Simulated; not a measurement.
# S2Tl4Se, PBE: a self-consistent calculation at fixed positions

Program: an electronic-structure code (development build), plane waves with its own PAW datasets. The cell is a crystal's, with a point defect. It was generated, and needn't be a real material.

## Input

Lengths are in Å, energies in eV and positions fractional. Keys for the starting density, mixing and convergence are left out.

```yaml
crystal:
  lattice:
    - [6.428267, -0.016177, -0.058276]
    - [-3.228144, 5.573674, -0.085547]
    - [-0.076128, -0.172993, 8.700925]
  atoms:
    - { symbol: S, position: [0.332211, 0.658596, 0.250887] }
    - { symbol: S, position: [0.673708, 0.336296, 0.750632] }
    - { symbol: Tl, position: [0.997513, 0.00243, 0.000152] }
    - { symbol: Tl, position: [0.002839, 0.996828, 0.504277] }
    - { symbol: Tl, position: [0.676464, 0.330029, 0.247134] }
    - { symbol: Tl, position: [0.330199, 0.660687, 0.745253] }
    - { symbol: Se, position: [0.512378, 0.076754, 0.529448] }
kpoints:
  mp_grid: { grid: [3, 3, 2], shift: [0.5, 0.5, 0.5] }
magnetization:
  spin_polarized: false
scf:
  occupations: { method: fermi_dirac }
  lower_state_search: "off"
hamiltonian:
  pseudopotentials: { kind: paw }
  xc: pbe
basis:
  ecutwfc: 420
```

## Result

- Free energy: -53048.8118 eV per cell, -7578.4017 eV per atom (its zero depends on the PAW datasets)
- Energy extrapolated to zero smearing: -53048.7921 eV per cell
- Valence electrons: 80
- k-points at the start of the run: 9
- Spin: not polarised

Electrons near each atom are the smooth valence density's integral over a sphere (radii in Å: S 1.32, Tl 1.40, Se 1.40). The spheres may overlap, only waves up to 11 Å⁻¹ are summed, and the values aren't ionic charges.

| Atom | Electrons |
|---|---|
| S 1 | 4.95 |
| S 2 | 5.10 |
| Tl 3 | 11.06 |
| Tl 4 | 11.11 |
| Tl 5 | 11.13 |
| Tl 6 | 11.11 |
| Se 7 | 14.91 |

Long-wave Fourier components of the smooth valence density, as its integral over the cell times exp(-iG·r), in electrons:

| h k l | d, Å | Re | Im |
|---|---|---|---|
| 0 0 1 | 8.694 | -15.1 | 2.96 |
| 1 -1 0 | 5.579 | -8.11 | -4.79 |
| 0 1 0 | 5.562 | 17.4 | -6.82 |
| 1 0 0 | 5.552 | -7.77 | 1.29 |
| 0 1 -1 | 4.774 | -3.78 | 3.18 |
| 1 0 -1 | 4.757 | 4.05 | 2.10 |
| 1 -1 1 | 4.705 | 4.39 | 4.03 |
| 1 -1 -1 | 4.685 | 19.8 | 6.82 |
| 1 0 1 | 4.605 | 22.2 | -2.63 |
| 0 1 1 | 4.601 | -19.6 | 7.41 |
| 0 0 2 | 4.347 | 3.83 | -6.08 |
| 0 1 -2 | 3.495 | 39.0 | -0.92 |
| 1 0 -2 | 3.484 | 15.1 | -3.51 |
| 1 -1 2 | 3.437 | 15.4 | -1.00 |

This state isn't known to be the ground state.
